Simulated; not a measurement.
# Cu4K6Hf2, LDA: a self-consistent calculation at fixed positions

Program: an electronic-structure code (development build), plane waves with its own PAW datasets. The cell is a known structure type with other elements put in, at an estimated volume. It was generated, and needn't be a real material.

## Input

Lengths are in Å, energies in eV and positions fractional. Keys for the starting density, mixing and convergence are left out.

```yaml
crystal:
  lattice:
    - [0.0, 4.19907, 0.0]
    - [10.455207, -2.099535, 0.0]
    - [0.931595, 0.0, -7.415936]
  atoms:
    - { symbol: Cu, position: [0.95292, 0.90584, 0.15249] }
    - { symbol: Cu, position: [0.04708, 0.09416, 0.84751] }
    - { symbol: K, position: [0.41779, 0.83558, 0.36739] }
    - { symbol: K, position: [0.58221, 0.16442, 0.63261] }
    - { symbol: K, position: [0.24833, 0.49666, 0.78522] }
    - { symbol: K, position: [0.75167, 0.50334, 0.21478] }
    - { symbol: Cu, position: [0.28786, 0.57572, 0.42929] }
    - { symbol: Cu, position: [0.71214, 0.42428, 0.57071] }
    - { symbol: K, position: [0.91672, 0.83344, 0.82037] }
    - { symbol: K, position: [0.08328, 0.16656, 0.17963] }
    - { symbol: Hf, position: [0.35375, 0.7075, 0.05456] }
    - { symbol: Hf, position: [0.64625, 0.2925, 0.94544] }
kpoints:
  mp_grid: { grid: [5, 2, 3], shift: [0.0, 0.0, 0.0] }
magnetization:
  spin_polarized: false
scf:
  occupations: { method: fermi_dirac, width: 0.0341 }
  lower_state_search: "off"
hamiltonian:
  pseudopotentials: { kind: paw }
  xc: lda
basis:
  ecutwfc: 420
```

## Result

- Free energy: -66137.3478 eV per cell, -5511.4457 eV per atom (its zero depends on the PAW datasets)
- Energy extrapolated to zero smearing: -66137.3289 eV per cell
- Valence electrons: 182
- k-points at the start of the run: 16
- Spin: not polarised

Electrons near each atom are the smooth valence density's integral over a sphere (radii in Å: Cu 1.40, K 1.40, Hf 1.40). The spheres may overlap, only waves up to 11 Å⁻¹ are summed, and the values aren't ionic charges.

| Atom | Electrons |
|---|---|
| Cu 1 | 18.37 |
| Cu 2 | 18.37 |
| K 3 | 8.05 |
| K 4 | 8.05 |
| K 5 | 8.05 |
| K 6 | 8.05 |
| Cu 7 | 18.36 |
| Cu 8 | 18.36 |
| K 9 | 8.05 |
| K 10 | 8.05 |
| Hf 11 | 23.88 |
| Hf 12 | 23.88 |

Long-wave Fourier components of the smooth valence density, as its integral over the cell times exp(-iG·r), in electrons:

| h k l | d, Å | Re | Im |
|---|---|---|---|
| 0 1 0 | 10.374 | -15.2 | 0.00 |
| 0 0 1 | 7.416 | 33.1 | 0.00 |
| 0 1 1 | 6.424 | 65.5 | 0.00 |
| 0 1 -1 | 5.706 | -7.44 | 0.00 |
| 0 2 0 | 5.187 | -4.79 | 0.00 |
| 0 2 1 | 4.523 | -36.2 | 0.00 |
| 1 0 0 | 4.116 | -1.12 | 0.00 |
| 1 -1 0 | 4.116 | -1.13 | 0.00 |
| 0 2 -1 | 4.021 | -42.9 | 0.00 |
| 0 0 2 | 3.708 | 20.1 | 0.00 |
| 0 1 2 | 3.638 | -16.9 | 0.00 |
| 1 0 1 | 3.637 | -1.06 | 0.00 |
| 1 -1 -1 | 3.637 | -1.06 | 0.00 |
| 1 1 0 | 3.589 | 75.2 | 0.00 |

This state isn't known to be the ground state.
